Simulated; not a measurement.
# Sc4P4F4, a composed functional: a self-consistent calculation at fixed positions

Program: an electronic-structure code (development build), plane waves with its own PAW datasets. The cell is a known structure type with other elements put in, at an estimated volume. It was generated, and needn't be a real material.

## Input

Lengths are in Å, energies in eV and positions fractional. Keys for the starting density, mixing and convergence are left out.

```yaml
crystal:
  lattice:
    - [5.535323, 0.0, 0.0]
    - [0.0, 5.513897, 0.0]
    - [-0.947261, 0.0, 5.541718]
  atoms:
    - { symbol: Sc, position: [0.30785, 0.02654, 0.21255] }
    - { symbol: Sc, position: [0.69215, 0.52654, 0.28745] }
    - { symbol: Sc, position: [0.69215, 0.97346, 0.78745] }
    - { symbol: Sc, position: [0.30785, 0.47346, 0.71255] }
    - { symbol: P, position: [0.45597, 0.7531, 0.48786] }
    - { symbol: P, position: [0.54403, 0.2531, 0.01214] }
    - { symbol: P, position: [0.54403, 0.2469, 0.51214] }
    - { symbol: P, position: [0.45597, 0.7469, 0.98786] }
    - { symbol: F, position: [0.05622, 0.32448, 0.34253] }
    - { symbol: F, position: [0.94378, 0.82448, 0.15747] }
    - { symbol: F, position: [0.94378, 0.67552, 0.65747] }
    - { symbol: F, position: [0.05622, 0.17552, 0.84253] }
kpoints:
  mp_grid: { grid: [4, 3, 3], shift: [0.5, 0.5, 0.5] }
magnetization:
  spin_polarized: false
scf:
  occupations: { method: gaussian, width: 0.1103 }
  lower_state_search: "off"
hamiltonian:
  pseudopotentials: { kind: paw }
  xc:
    exchange: { pbe: { weight: 1.0, kappa: 1.02, mu: 0.2196 } }
    correlation: lda
basis:
  ecutwfc: 420
```

## Result

- Free energy: -15005.4079 eV per cell, -1250.4507 eV per atom (its zero depends on the PAW datasets)
- Energy extrapolated to zero smearing: -15005.3900 eV per cell
- Valence electrons: 92
- k-points at the start of the run: 12
- Spin: not polarised

Electrons near each atom are the smooth valence density's integral over a sphere (radii in Å: Sc 1.40, P 1.39, F 0.96). The spheres may overlap, only waves up to 11 Å⁻¹ are summed, and the values aren't ionic charges.

| Atom | Electrons |
|---|---|
| Sc 1 | 10.39 |
| Sc 2 | 10.39 |
| Sc 3 | 10.39 |
| Sc 4 | 10.39 |
| P 5 | 5.24 |
| P 6 | 5.24 |
| P 7 | 5.24 |
| P 8 | 5.24 |
| F 9 | 6.72 |
| F 10 | 6.72 |
| F 11 | 6.72 |
| F 12 | 6.72 |

Long-wave Fourier components of the smooth valence density, as its integral over the cell times exp(-iG·r), in electrons:

| h k l | d, Å | Re | Im |
|---|---|---|---|
| 1 0 0 | 5.456 | -2.53 | 0.00 |
| 0 1 1 | 3.909 | 12.9 | 0.00 |
| 0 1 -1 | 3.909 | 12.9 | 0.00 |
| 1 1 0 | 3.878 | -9.16 | 0.00 |
| 1 -1 0 | 3.878 | 9.16 | 0.00 |
| 1 1 -1 | 3.373 | 25.2 | 0.00 |
| 1 -1 -1 | 3.373 | 25.2 | 0.00 |
| 1 1 1 | 3.013 | -17.0 | 0.00 |
| 1 -1 1 | 3.013 | -17.0 | 0.00 |
| 0 0 2 | 2.771 | -23.4 | 0.00 |
| 0 2 0 | 2.757 | 3.54 | 0.00 |
| 2 0 0 | 2.728 | 3.74 | 0.00 |
| 1 0 -2 | 2.658 | -2.81 | 0.00 |
| 0 1 2 | 2.476 | 13.7 | 0.00 |

This state isn't known to be the ground state.
